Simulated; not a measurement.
# LaCuGa3, a composed functional: a self-consistent calculation at fixed positions

Program: an electronic-structure code (development build), plane waves with its own PAW datasets. The cell matches entry 4344611 of the Crystallography Open Database, at 1.038 times its volume per atom.

## Input

Lengths are in Å, energies in eV and positions fractional. Keys for the starting density, mixing and convergence are left out.

```yaml
crystal:
  lattice:
    - [0.0, 4.336648, 0.0]
    - [4.336648, 0.0, 0.0]
    - [2.168324, 2.168324, -5.288672]
  atoms:
    - { symbol: La, position: [0.1336, 0.1336, 0.7328] }
    - { symbol: Cu, position: [0.5204, 0.5204, 0.9592], spin: 1.0 }
    - { symbol: Ga, position: [0.8827, 0.3827, 0.2346] }
    - { symbol: Ga, position: [0.3827, 0.8827, 0.2346] }
    - { symbol: Ga, position: [0.7515, 0.7515, 0.497] }
kpoints:
  mp_grid: { grid: [3, 3, 2], shift: [0, 0, 0] }
magnetization:
  spin_polarized: true
scf:
  occupations: { method: methfessel_paxton, width: 0.0107 }
hamiltonian:
  pseudopotentials: { kind: paw }
  xc: { exchange: pbesol, correlation: pbesol, exx: { coeff: 0.309 } }
basis:
  ecutwfc: 420
```

## Result

The hybrid ran on the mesh above. Its free energy and density were then corrected to a 5×5×4 mesh, by adding the change that a PBEsol run showed between the two meshes.

- Free energy: -24073.3381 eV per cell, -4814.6676 eV per atom (its zero depends on the PAW datasets)
- Valence electrons: 69
- k-points at the start of the run: 8
- Spin: collinear, with every site's spin moment under 0.01 μB

Electrons near each atom are the smooth valence density's integral over a sphere (radii in Å: La 1.40, Cu 1.40, Ga 1.40). The spheres may overlap, only waves up to 11 Å⁻¹ are summed, and the values aren't ionic charges.

| Atom | Electrons |
|---|---|
| La 1 | 8.14 |
| Cu 2 | 18.66 |
| Ga 3 | 12.04 |
| Ga 4 | 12.04 |
| Ga 5 | 12.25 |

Long-wave Fourier components of the smooth valence density, as its integral over the cell times exp(-iG·r), in electrons:

| h k l | d, Å | Re | Im |
|---|---|---|---|
| 0 0 1 | 5.289 | 6.81 | -10.8 |
| 0 1 0 | 4.013 | -12.1 | 8.12 |
| 0 1 1 | 4.013 | -12.1 | -8.13 |
| 1 0 0 | 4.013 | -12.1 | 8.12 |
| 1 0 1 | 4.013 | -12.1 | -8.13 |
| 1 1 1 | 3.067 | 9.56 | 0.00 |
| 1 -1 0 | 3.067 | 9.55 | 0.00 |
| 0 1 2 | 2.736 | -15.9 | 5.29 |
| 0 1 -1 | 2.736 | -15.9 | -5.29 |
| 1 0 2 | 2.736 | -15.9 | 5.29 |
| 1 0 -1 | 2.736 | -15.9 | -5.29 |
| 1 1 0 | 2.653 | 2.85 | -23.2 |
| 1 1 2 | 2.653 | 2.86 | 23.2 |
| 1 -1 1 | 2.653 | 2.86 | 23.2 |

This state isn't known to be the ground state.
